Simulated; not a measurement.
# LuN, PBE: a self-consistent calculation at fixed positions

Program: an electronic-structure code (development build), plane waves with its own PAW datasets. The cell is a known structure type with other elements put in, at an estimated volume. It was generated, and needn't be a real material.

## Input

Lengths are in Å, energies in eV and positions fractional. Keys for the starting density, mixing and convergence are left out.

```yaml
crystal:
  lattice:
    - [0.0, 2.343247, 2.343247]
    - [2.343247, 0.0, 2.343247]
    - [2.343247, 2.343247, 0.0]
  atoms:
    - { symbol: Lu, position: [0.0, 0.0, 0.0] }
    - { symbol: "N", position: [0.5, 0.5, 0.5] }
kpoints:
  mp_grid: { grid: [7, 7, 7], shift: [0.0, 0.0, 0.0] }
magnetization:
  spin_polarized: false
scf:
  occupations: { method: fermi_dirac }
  lower_state_search: "off"
hamiltonian:
  pseudopotentials: { kind: paw }
  xc: pbe
basis:
  ecutwfc: 420
```

## Result

- Free energy: -15119.9136 eV per cell, -7559.9568 eV per atom (its zero depends on the PAW datasets)
- Energy extrapolated to zero smearing: -15119.9111 eV per cell
- Valence electrons: 30
- k-points at the start of the run: 20
- Spin: not polarised

Electrons near each atom are the smooth valence density's integral over a sphere (radii in Å: Lu 1.40, N 1.02). The spheres may overlap, only waves up to 11 Å⁻¹ are summed, and the values aren't ionic charges.

| Atom | Electrons |
|---|---|
| Lu 1 | 23.23 |
| N 2 | 4.94 |

Long-wave Fourier components of the smooth valence density, as its integral over the cell times exp(-iG·r), in electrons:

| h k l | d, Å | Re | Im |
|---|---|---|---|
| 0 0 1 | 2.706 | 13.0 | 0.00 |
| 0 1 0 | 2.706 | 13.0 | 0.00 |
| 1 0 0 | 2.706 | 13.0 | 0.00 |
| 1 1 1 | 2.706 | 13.0 | 0.00 |
| 0 1 1 | 2.343 | 17.3 | 0.00 |
| 1 0 1 | 2.343 | 17.3 | 0.00 |
| 1 1 0 | 2.343 | 17.3 | 0.00 |
| 1 2 1 | 1.657 | 11.3 | 0.00 |
| 2 1 1 | 1.657 | 11.3 | 0.00 |
| 0 1 -1 | 1.657 | 11.3 | 0.00 |
| 1 0 -1 | 1.657 | 11.3 | 0.00 |
| 1 1 2 | 1.657 | 11.3 | 0.00 |
| 1 -1 0 | 1.657 | 11.3 | 0.00 |
| 0 1 2 | 1.413 | 6.89 | 0.00 |

This state isn't known to be the ground state.
